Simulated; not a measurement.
# FeCr, PBE: a self-consistent calculation at fixed positions

Program: an electronic-structure code (development build), plane waves with its own PAW datasets. The cell is a known structure type with other elements put in, at an estimated volume. It was generated, and needn't be a real material.

## Input

Lengths are in Å, energies in eV and positions fractional. Keys for the starting density, mixing and convergence are left out.

```yaml
crystal:
  lattice:
    - [2.64603755, 0.0, 0.0]
    - [-1.32301877, 2.29153574, 0.0]
    - [0.0, 0.0, 4.28658083]
  atoms:
    - { symbol: Fe, position: [0.333333333, 0.666666667, 0.25], spin: 2.94, spin_axis: [0.0, 0.0, 1.0] }
    - { symbol: Cr, position: [0.666666667, 0.333333333, 0.75], spin: 2.21, spin_axis: [0.86603, 0.0, -0.5] }
kpoints:
  mp_grid: { grid: [8, 8, 4], shift: [0.0, 0.0, 0.5] }
magnetization:
  noncollinear: true
  spin_orbit: false
scf:
  occupations: { method: cold, width: 0.1489 }
hamiltonian:
  pseudopotentials: { kind: paw }
  xc: pbe
basis:
  ecutwfc: 420
```

## Result

The moments were held by a constraint that the input above leaves out: spin_locking {"lock_directions": true}.

- Free energy: -7857.4384 eV per cell, -3928.7192 eV per atom (its zero depends on the PAW datasets)
- Energy extrapolated to zero smearing: -7857.4383 eV per cell
- Valence electrons: 30
- k-points at the start of the run: 20
- Spin: spinor wavefunctions
- Total spin moment of the cell: about (0.4, 0.0, 1.6) μB

Electrons near each atom are the smooth valence density's integral over a sphere (radii in Å: Fe 1.40, Cr 1.40). The spheres may overlap, only waves up to 11 Å⁻¹ are summed, and the values aren't ionic charges. The spin moments are the program's own, under a smooth weight round each atom that overlaps its neighbours', so an atom can show some of a neighbour's spin and they needn't add up to the total.

| Atom | Electrons | Spin moment (x, y, z), μB |
|---|---|---|
| Fe 1 | 15.75 | 0.01, 0.00, 1.74 |
| Cr 2 | 13.54 | 0.34, 0.00, -0.19 |

Long-wave Fourier components of the smooth valence density, as its integral over the cell times exp(-iG·r), in electrons:

| h k l | d, Å | Re | Im |
|---|---|---|---|
| 0 0 1 | 4.287 | 0.00 | -2.09 |
| 0 1 0 | 2.292 | -8.47 | 1.68 |
| 1 -1 0 | 2.292 | -8.47 | 1.68 |
| 1 0 0 | 2.292 | -8.47 | -1.68 |
| 0 0 2 | 2.143 | -15.9 | 0.00 |
| 0 1 1 | 2.021 | 13.0 | 0.91 |
| 0 1 -1 | 2.021 | -13.0 | -0.91 |
| 1 -1 1 | 2.021 | 13.0 | 0.91 |
| 1 -1 -1 | 2.021 | -13.0 | -0.91 |
| 1 0 1 | 2.021 | -13.0 | 0.91 |
| 1 0 -1 | 2.021 | 13.0 | -0.91 |
| 0 1 2 | 1.565 | 5.56 | -1.30 |
| 0 1 -2 | 1.565 | 5.56 | -1.30 |
| 1 0 2 | 1.565 | 5.56 | 1.30 |
